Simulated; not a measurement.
# Ca2V2As8, r2SCAN: a self-consistent calculation at fixed positions

Program: an electronic-structure code (development build), plane waves with its own PAW datasets. The cell is a known structure type with other elements put in, at an estimated volume. It was generated, and needn't be a real material.

## Input

Lengths are in Å, energies in eV and positions fractional. Keys for the starting density, mixing and convergence are left out.

```yaml
crystal:
  lattice:
    - [0.0, 5.951263, 3.747593]
    - [0.0, -5.951263, 3.747593]
    - [6.075878, 0.0, -3.747593]
  atoms:
    - { symbol: Ca, position: [0.875, 0.625, 0.25] }
    - { symbol: Ca, position: [0.125, 0.375, 0.75] }
    - { symbol: V, position: [0.375, 0.125, 0.25] }
    - { symbol: V, position: [0.625, 0.875, 0.75] }
    - { symbol: As, position: [0.1987, 0.1349, 0.4324] }
    - { symbol: As, position: [0.2025, 0.7663, 0.0676] }
    - { symbol: As, position: [0.7337, 0.2975, 0.4324] }
    - { symbol: As, position: [0.3651, 0.3013, 0.0676] }
    - { symbol: As, position: [0.8013, 0.8651, 0.5676] }
    - { symbol: As, position: [0.7975, 0.2337, 0.9324] }
    - { symbol: As, position: [0.2663, 0.7025, 0.5676] }
    - { symbol: As, position: [0.6349, 0.6987, 0.9324] }
kpoints:
  mp_grid: { grid: [3, 3, 3], shift: [0.0, 0.0, 0.0] }
magnetization:
  spin_polarized: false
scf:
  occupations: { method: gaussian, width: 0.0816 }
  lower_state_search: "off"
hamiltonian:
  pseudopotentials: { kind: paw }
  xc: r2scan
basis:
  ecutwfc: 500
```

## Result

- Free energy: -48386.1038 eV per cell, -4032.1753 eV per atom (its zero depends on the PAW datasets)
- Energy extrapolated to zero smearing: -48386.0937 eV per cell
- Valence electrons: 166
- k-points at the start of the run: 8
- Spin: not polarised

Electrons near each atom are the smooth valence density's integral over a sphere (radii in Å: Ca 1.40, V 1.40, As 1.40). The spheres may overlap, only waves up to 11 Å⁻¹ are summed, and the values aren't ionic charges.

| Atom | Electrons |
|---|---|
| Ca 1 | 8.72 |
| Ca 2 | 8.72 |
| V 3 | 14.03 |
| V 4 | 14.03 |
| As 5 | 14.30 |
| As 6 | 14.30 |
| As 7 | 14.30 |
| As 8 | 14.30 |
| As 9 | 14.30 |
| As 10 | 14.30 |
| As 11 | 14.30 |
| As 12 | 14.30 |

Long-wave Fourier components of the smooth valence density, as its integral over the cell times exp(-iG·r), in electrons:

| h k l | d, Å | Re | Im |
|---|---|---|---|
| 0 1 0 | 5.623 | 8.62 | 0.00 |
| 0 1 -1 | 5.623 | 8.62 | 0.00 |
| 1 0 0 | 5.623 | -8.62 | 0.00 |
| 1 0 -1 | 5.623 | 8.62 | 0.00 |
| 1 -1 1 | 4.252 | -50.3 | 0.00 |
| 1 -1 -1 | 4.252 | 50.3 | 0.00 |
| 0 1 1 | 3.414 | -30.6 | 0.00 |
| 0 1 -2 | 3.414 | -30.6 | 0.00 |
| 1 0 1 | 3.414 | -30.6 | 0.00 |
| 1 0 -2 | 3.414 | 30.6 | 0.00 |
| 1 -2 0 | 3.369 | 28.8 | 0.00 |
| 1 -2 1 | 3.369 | -28.8 | 0.00 |
| 2 -1 0 | 3.369 | -28.8 | 0.00 |
| 2 -1 -1 | 3.369 | -28.8 | 0.00 |

This state isn't known to be the ground state.
